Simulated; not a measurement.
# O2LiCr, PBE: a self-consistent calculation at fixed positions

Program: an electronic-structure code (development build), plane waves with its own PAW datasets. The cell matches entry 1532839 of the Crystallography Open Database, at 1.006 times its volume per atom.

## Input

Lengths are in Å, energies in eV and positions fractional. Keys for the starting density, mixing and convergence are left out.

```yaml
crystal:
  lattice:
    - [2.907056, 0.0, 0.0]
    - [-1.453528, 2.517585, 0.0]
    - [0.0, -1.678386, 4.820412]
  atoms:
    - { symbol: O, position: [0.2416, 0.4832, 0.7248] }
    - { symbol: O, position: [0.7584, 0.5168, 0.2752] }
    - { symbol: Li, position: [0.0, 0.0, 0.0] }
    - { symbol: Cr, position: [0.5, 0.0, 0.5] }
kpoints:
  mp_grid: { grid: [7, 7, 4], shift: [0.0, 0.5, 0.0] }
magnetization:
  spin_polarized: false
scf:
  occupations: { method: fermi_dirac }
  lower_state_search: "off"
hamiltonian:
  pseudopotentials: { kind: paw }
  xc: pbe
basis:
  ecutwfc: 420
```

## Result

- Free energy: -4719.5650 eV per cell, -1179.8913 eV per atom (its zero depends on the PAW datasets)
- Energy extrapolated to zero smearing: -4719.5019 eV per cell
- Valence electrons: 29
- k-points at the start of the run: 60
- Spin: not polarised

Electrons near each atom are the smooth valence density's integral over a sphere (radii in Å: O 0.95, Li 1.40, Cr 1.40). The spheres may overlap, only waves up to 11 Å⁻¹ are summed, and the values aren't ionic charges.

| Atom | Electrons |
|---|---|
| O 1 | 5.73 |
| O 2 | 5.73 |
| Li 3 | 3.26 |
| Cr 4 | 14.21 |

Long-wave Fourier components of the smooth valence density, as its integral over the cell times exp(-iG·r), in electrons:

| h k l | d, Å | Re | Im |
|---|---|---|---|
| 0 0 1 | 4.820 | -11.0 | 0.00 |
| 0 1 -1 | 2.480 | -6.04 | 0.00 |
| 1 0 0 | 2.480 | -6.04 | 0.00 |
| 1 -1 0 | 2.480 | -6.04 | 0.00 |
| 0 0 2 | 2.410 | 2.39 | 0.00 |
| 0 1 0 | 2.378 | 2.10 | 0.00 |
| 1 0 -1 | 2.378 | 2.10 | 0.00 |
| 1 -1 1 | 2.378 | 2.10 | 0.00 |
| 0 1 -2 | 2.066 | 14.5 | 0.00 |
| 1 0 1 | 2.066 | 14.5 | 0.00 |
| 1 -1 -1 | 2.066 | 14.5 | 0.00 |
| 0 1 1 | 1.899 | -3.36 | 0.00 |
| 1 0 -2 | 1.899 | -3.36 | 0.00 |
| 1 -1 2 | 1.899 | -3.36 | 0.00 |

This state isn't known to be the ground state.
